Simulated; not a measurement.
# F2Ba2O2Pd, r2SCAN: a self-consistent calculation at fixed positions

Program: an electronic-structure code (development build), plane waves with its own PAW datasets. The cell matches entry 7117865 of the Crystallography Open Database, at 1.005 times its volume per atom.

## Input

Lengths are in Å, energies in eV and positions fractional. Keys for the starting density, mixing and convergence are left out.

```yaml
crystal:
  lattice:
    - [0.0, 4.146672, 0.0]
    - [4.146672, 0.0, 0.0]
    - [2.073336, 2.073336, -7.034609]
  atoms:
    - { symbol: F, position: [0.75, 0.25, 0.5] }
    - { symbol: F, position: [0.25, 0.75, 0.5] }
    - { symbol: Ba, position: [0.3652, 0.3652, 0.2696] }
    - { symbol: Ba, position: [0.6348, 0.6348, 0.7304] }
    - { symbol: O, position: [0.5, 0.0, 0.0] }
    - { symbol: O, position: [0.0, 0.5, 0.0] }
    - { symbol: Pd, position: [0.0, 0.0, 0.0] }
kpoints:
  mp_grid: { grid: [5, 5, 3], shift: [0.0, 0.0, 0.0] }
magnetization:
  spin_polarized: false
scf:
  occupations: { method: fermi_dirac }
  lower_state_search: "off"
hamiltonian:
  pseudopotentials: { kind: paw }
  xc: r2scan
basis:
  ecutwfc: 500
```

## Result

- Free energy: -21679.7668 eV per cell, -3097.1095 eV per atom (its zero depends on the PAW datasets)
- Energy extrapolated to zero smearing: -21679.7316 eV per cell
- Valence electrons: 64
- k-points at the start of the run: 24
- Spin: not polarised

Electrons near each atom are the smooth valence density's integral over a sphere (radii in Å: F 0.96, Ba 1.40, O 0.95, Pd 1.40). The spheres may overlap, only waves up to 11 Å⁻¹ are summed, and the values aren't ionic charges.

| Atom | Electrons |
|---|---|
| F 1 | 6.75 |
| F 2 | 6.75 |
| Ba 3 | 7.40 |
| Ba 4 | 7.40 |
| O 5 | 5.66 |
| O 6 | 5.66 |
| Pd 7 | 17.38 |

Long-wave Fourier components of the smooth valence density, as its integral over the cell times exp(-iG·r), in electrons:

| h k l | d, Å | Re | Im |
|---|---|---|---|
| 0 0 1 | 7.035 | 12.5 | 0.00 |
| 0 1 0 | 3.978 | 6.80 | 0.00 |
| 0 1 1 | 3.978 | 6.80 | 0.00 |
| 1 0 0 | 3.978 | 6.80 | 0.00 |
| 1 0 1 | 3.978 | 6.80 | 0.00 |
| 0 0 2 | 3.517 | 26.1 | 0.00 |
| 0 1 2 | 3.107 | 17.9 | 0.00 |
| 0 1 -1 | 3.107 | 17.9 | 0.00 |
| 1 0 2 | 3.107 | 17.9 | 0.00 |
| 1 0 -1 | 3.107 | 17.9 | 0.00 |
| 1 1 1 | 2.932 | -1.91 | 0.00 |
| 1 -1 0 | 2.932 | -1.91 | 0.00 |
| 1 1 0 | 2.706 | 12.0 | 0.00 |
| 1 1 2 | 2.706 | 12.0 | 0.00 |

This state isn't known to be the ground state.
